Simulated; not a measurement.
# SrNb3O6, a composed functional: a self-consistent calculation at fixed positions

Program: an electronic-structure code (development build), plane waves with its own PAW datasets. The cell is a known structure type with other elements put in, at an estimated volume. It was generated, and needn't be a real material.

## Input

Lengths are in Å, energies in eV and positions fractional. Keys for the starting density, mixing and convergence are left out.

```yaml
crystal:
  lattice:
    - [5.554931, 3.207141, 1.132014]
    - [-5.554931, 3.207141, 1.132014]
    - [0.0, -6.414283, 1.132014]
  atoms:
    - { symbol: Sr, position: [0.7871, 0.7871, 0.7871] }
    - { symbol: Nb, position: [0.2862, 0.2863, 0.7965] }
    - { symbol: Nb, position: [0.7965, 0.2862, 0.2863] }
    - { symbol: Nb, position: [0.2863, 0.7965, 0.2862] }
    - { symbol: O, position: [0.0235, 0.7626, 0.5386] }
    - { symbol: O, position: [0.5386, 0.0235, 0.7626] }
    - { symbol: O, position: [0.7626, 0.5386, 0.0235] }
    - { symbol: O, position: [0.5386, 0.7626, 0.0235] }
    - { symbol: O, position: [0.7626, 0.0235, 0.5386] }
    - { symbol: O, position: [0.0235, 0.5386, 0.7626] }
kpoints:
  mp_grid: { grid: [3, 3, 3], shift: [0, 0, 0] }
magnetization:
  spin_polarized: false
scf:
  occupations: { method: fermi_dirac }
hamiltonian:
  pseudopotentials: { kind: paw }
  xc: { preset: r2scan0, exx: 0.178 }
basis:
  ecutwfc: 500
```

## Result

The hybrid ran on the mesh above. Its free energy and density were then corrected to a 6×6×6 mesh, by adding the change that an r2SCAN run showed between the two meshes.

- Free energy: -20651.5373 eV per cell, -2065.1537 eV per atom (its zero depends on the PAW datasets)
- Valence electrons: 85
- k-points at the start of the run: 6
- Spin: not polarised

Electrons near each atom are the smooth valence density's integral over a sphere (radii in Å: Sr 1.40, Nb 1.40, O 0.95). The spheres may overlap, only waves up to 11 Å⁻¹ are summed, and the values aren't ionic charges.

| Atom | Electrons |
|---|---|
| Sr 1 | 8.13 |
| Nb 2 | 11.91 |
| Nb 3 | 11.91 |
| Nb 4 | 11.91 |
| O 5 | 5.88 |
| O 6 | 5.88 |
| O 7 | 5.88 |
| O 8 | 5.88 |
| O 9 | 5.88 |
| O 10 | 5.88 |

Long-wave Fourier components of the smooth valence density, as its integral over the cell times exp(-iG·r), in electrons:

| h k l | d, Å | Re | Im |
|---|---|---|---|
| 0 1 -1 | 5.555 | -12.6 | 0.01 |
| 1 0 -1 | 5.555 | -12.6 | -0.01 |
| 1 -1 0 | 5.555 | -12.6 | 0.01 |
| 1 -2 1 | 3.207 | 4.15 | -0.74 |
| 1 1 -2 | 3.207 | 4.15 | -0.74 |
| 2 -1 -1 | 3.207 | 4.15 | 0.74 |
| 0 1 0 | 3.202 | 0.89 | 8.02 |
| 1 0 0 | 3.202 | 0.89 | 8.02 |
| 0 0 1 | 3.202 | 0.89 | 8.02 |
| 0 2 -2 | 2.777 | 14.0 | 0.00 |
| 2 0 -2 | 2.777 | 14.0 | 0.00 |
| 2 -2 0 | 2.777 | 14.0 | 0.00 |
| 1 1 -1 | 2.774 | 6.85 | 13.0 |
| 1 -1 1 | 2.774 | 6.85 | 13.0 |

This state isn't known to be the ground state.
